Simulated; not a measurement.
# Zn2Cl4, r2SCAN: a self-consistent calculation at fixed positions

Program: an electronic-structure code (development build), plane waves with its own PAW datasets. The cell is a slab in vacuum. It was generated, and needn't be a real material.

## Input

Lengths are in Å, energies in eV and positions fractional. Keys for the starting density, mixing and convergence are left out.

```yaml
crystal:
  lattice:
    - [10.665829, 0.0, 0.0]
    - [-0.140105, 5.162772, 0.0]
    - [0.0, 0.0, 18.50190458]
  atoms:
    - { symbol: Zn, position: [0.009957, 0.884053, 0.47097968] }
    - { symbol: Zn, position: [0.505967, 0.377475, 0.45941216] }
    - { symbol: Cl, position: [0.127681, 0.638552, 0.54058784] }
    - { symbol: Cl, position: [0.628796, 0.61697, 0.52716701] }
    - { symbol: Cl, position: [0.376401, 0.194747, 0.5307529] }
    - { symbol: Cl, position: [0.868629, 0.160442, 0.52664723] }
kpoints:
  mp_grid: { grid: [2, 4, 1], shift: [0.5, 0.0, 0.0] }
magnetization:
  spin_polarized: false
scf:
  occupations: { method: fermi_dirac }
  lower_state_search: "off"
hamiltonian:
  pseudopotentials: { kind: paw }
  xc: r2scan
efield:
  axis: 3
  dipole_correction: true
  amplitude: -0.123
basis:
  ecutwfc: 500
```

## Result

- Free energy: -10988.3229 eV per cell, -1831.3872 eV per atom (its zero depends on the PAW datasets)
- Energy extrapolated to zero smearing: -10988.3229 eV per cell
- Valence electrons: 52
- k-points at the start of the run: 4
- Spin: not polarised

Electrons near each atom are the smooth valence density's integral over a sphere (radii in Å: Zn 1.40, Cl 1.28). The spheres may overlap, only waves up to 11 Å⁻¹ are summed, and the values aren't ionic charges.

| Atom | Electrons |
|---|---|
| Zn 1 | 10.95 |
| Zn 2 | 11.25 |
| Cl 3 | 6.14 |
| Cl 4 | 6.17 |
| Cl 5 | 6.21 |
| Cl 6 | 6.11 |

Long-wave Fourier components of the smooth valence density, as its integral over the cell times exp(-iG·r), in electrons:

| h k l | d, Å | Re | Im |
|---|---|---|---|
| 0 0 1 | 18.502 | -50.1 | 0.60 |
| 1 0 0 | 10.662 | -0.20 | 0.01 |
| 0 0 2 | 9.251 | 44.9 | -0.86 |
| 1 0 1 | 9.238 | 0.55 | 0.91 |
| 1 0 -1 | 9.238 | -0.36 | -1.11 |
| 1 0 2 | 6.987 | -0.57 | -1.47 |
| 1 0 -2 | 6.987 | 1.01 | 2.16 |
| 0 0 3 | 6.167 | -37.1 | 0.56 |
| 1 0 3 | 5.338 | 0.23 | 1.57 |
| 1 0 -3 | 5.338 | -1.65 | -2.91 |
| 2 0 0 | 5.331 | 19.5 | -1.99 |
| 0 1 0 | 5.163 | -2.59 | -2.26 |
| 2 0 1 | 5.123 | -18.9 | -2.45 |
| 2 0 -1 | 5.123 | -18.8 | 6.17 |

This state isn't known to be the ground state.
